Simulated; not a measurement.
# S2Ce2, LDA with spin-orbit coupling: a self-consistent calculation at fixed positions

Program: an electronic-structure code (development build), plane waves with its own PAW datasets. The cell is a known structure type with other elements put in, at an estimated volume. It was generated, and needn't be a real material.

## Input

Lengths are in Å, energies in eV and positions fractional. Keys for the starting density, mixing and convergence are left out.

```yaml
crystal:
  lattice:
    - [0.0, 2.886351, 2.886351]
    - [5.772702, 0.0, 5.772702]
    - [2.886351, 2.886351, 0.0]
  atoms:
    - { symbol: S, position: [0.5, 0.25, 0.5] }
    - { symbol: S, position: [0.5, 0.75, 0.5] }
    - { symbol: Ce, position: [0.0, 0.0, 0.0], spin: 1, spin_axis: [0.0, 0.70711, 0.70711] }
    - { symbol: Ce, position: [0.0, 0.5, 0.0], spin: 1, spin_axis: [0.0, 0.70711, 0.70711] }
kpoints:
  mp_grid: { grid: [5, 3, 5], shift: [0.0, 0.5, 0.0] }
magnetization:
  noncollinear: true
  spin_orbit: true
scf:
  occupations: { method: fermi_dirac }
hamiltonian:
  pseudopotentials: { kind: paw_fr }
  xc: lda
basis:
  ecutwfc: 420
```

## Result

- Free energy: -14554.0944 eV per cell, -3638.5236 eV per atom (its zero depends on the PAW datasets)
- Energy extrapolated to zero smearing: -14553.9044 eV per cell
- Valence electrons: 36
- k-points at the start of the run: 38
- Spin: spinor wavefunctions
- Total spin moment of the cell: about (-0.7, -0.1, 0.7) μB

Electrons near each atom are the smooth valence density's integral over a sphere (radii in Å: S 1.32, Ce 1.40). The spheres may overlap, only waves up to 11 Å⁻¹ are summed, and the values aren't ionic charges. The spin moments are the program's own, under a smooth weight round each atom that overlaps its neighbours', so an atom can show some of a neighbour's spin and they needn't add up to the total.

| Atom | Electrons | Spin moment (x, y, z), μB |
|---|---|---|
| S 1 | 5.42 | 0.00, 0.00, 0.00 |
| S 2 | 5.42 | 0.00, 0.00, 0.00 |
| Ce 3 | 9.36 | -0.29, -0.04, 0.28 |
| Ce 4 | 9.36 | -0.29, -0.04, 0.28 |

Long-wave Fourier components of the smooth valence density, as its integral over the cell times exp(-iG·r), in electrons:

| h k l | d, Å | Re | Im |
|---|---|---|---|
| 0 0 1 | 3.333 | 4.58 | 0.00 |
| 0 2 0 | 3.333 | 4.58 | 0.00 |
| 1 0 0 | 3.333 | 4.58 | 0.00 |
| 1 2 1 | 3.333 | 4.58 | 0.00 |
| 0 2 1 | 2.886 | 13.5 | 0.00 |
| 1 0 1 | 2.886 | 13.5 | 0.00 |
| 1 2 0 | 2.886 | 13.5 | 0.00 |
| 0 2 -1 | 2.041 | 5.16 | 0.00 |
| 1 0 -1 | 2.041 | 5.16 | 0.00 |
| 1 2 2 | 2.041 | 5.16 | 0.00 |
| 1 -2 0 | 2.041 | 5.16 | 0.00 |
| 1 4 1 | 2.041 | 5.16 | 0.00 |
| 2 2 1 | 2.041 | 5.16 | 0.00 |
| 0 2 2 | 1.740 | 0.75 | 0.00 |

This state isn't known to be the ground state. An open f shell has many self-consistent states, and a run often ends in a higher one.
